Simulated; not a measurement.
# Ag2Be4, PBE: a self-consistent calculation at fixed positions

Program: an electronic-structure code (development build), plane waves with its own PAW datasets. The cell is strained, with displaced atoms. It was generated, and needn't be a real material.

## Input

Lengths are in Å, energies in eV and positions fractional. Keys for the starting density, mixing and convergence are left out.

```yaml
crystal:
  lattice:
    - [0.028532, 3.17177, 3.168882]
    - [3.161537, 0.022276, 3.175138]
    - [3.207084, 3.223573, -0.023271]
  atoms:
    - { symbol: Ag, position: [0.998835, 0.996779, 0.979748] }
    - { symbol: Ag, position: [0.237145, 0.257373, 0.263805] }
    - { symbol: Be, position: [0.645638, 0.631295, 0.643796] }
    - { symbol: Be, position: [0.122928, 0.623897, 0.623777] }
    - { symbol: Be, position: [0.6007, 0.642922, 0.117849] }
    - { symbol: Be, position: [0.643319, 0.097673, 0.627001] }
kpoints:
  mp_grid: { grid: [5, 5, 5], shift: [0.5, 0.5, 0.0] }
magnetization:
  spin_polarized: false
scf:
  occupations: { method: fermi_dirac }
  lower_state_search: "off"
hamiltonian:
  pseudopotentials: { kind: paw }
  xc: pbe
basis:
  ecutwfc: 420
```

## Result

- Free energy: -15551.6807 eV per cell, -2591.9468 eV per atom (its zero depends on the PAW datasets)
- Energy extrapolated to zero smearing: -15551.6627 eV per cell
- Valence electrons: 46
- k-points at the start of the run: 63
- Spin: not polarised

Electrons near each atom are the smooth valence density's integral over a sphere (radii in Å: Ag 1.40, Be 1.31). The spheres may overlap, only waves up to 11 Å⁻¹ are summed, and the values aren't ionic charges.

| Atom | Electrons |
|---|---|
| Ag 1 | 18.36 |
| Ag 2 | 18.34 |
| Be 3 | 2.22 |
| Be 4 | 2.18 |
| Be 5 | 2.14 |
| Be 6 | 2.18 |

Long-wave Fourier components of the smooth valence density, as its integral over the cell times exp(-iG·r), in electrons:

| h k l | d, Å | Re | Im |
|---|---|---|---|
| 0 0 1 | 3.718 | 11.8 | -11.0 |
| 1 1 1 | 3.682 | 13.9 | 14.8 |
| 0 1 0 | 3.648 | 12.5 | -12.4 |
| 1 0 0 | 3.639 | 14.2 | -12.7 |
| 1 0 1 | 3.186 | -0.60 | 1.85 |
| 1 1 0 | 3.183 | -0.18 | -0.07 |
| 0 1 1 | 3.169 | -0.23 | 3.67 |
| 1 1 2 | 2.273 | 19.1 | 1.45 |
| 0 1 -1 | 2.262 | 19.4 | -0.65 |
| 1 0 -1 | 2.252 | 19.2 | 0.41 |
| 2 1 1 | 2.242 | 19.1 | 1.94 |
| 1 2 1 | 2.240 | 19.1 | 0.76 |
| 1 -1 0 | 2.221 | 19.0 | 1.17 |
| 1 0 2 | 1.938 | 8.42 | 9.89 |

This state isn't known to be the ground state.
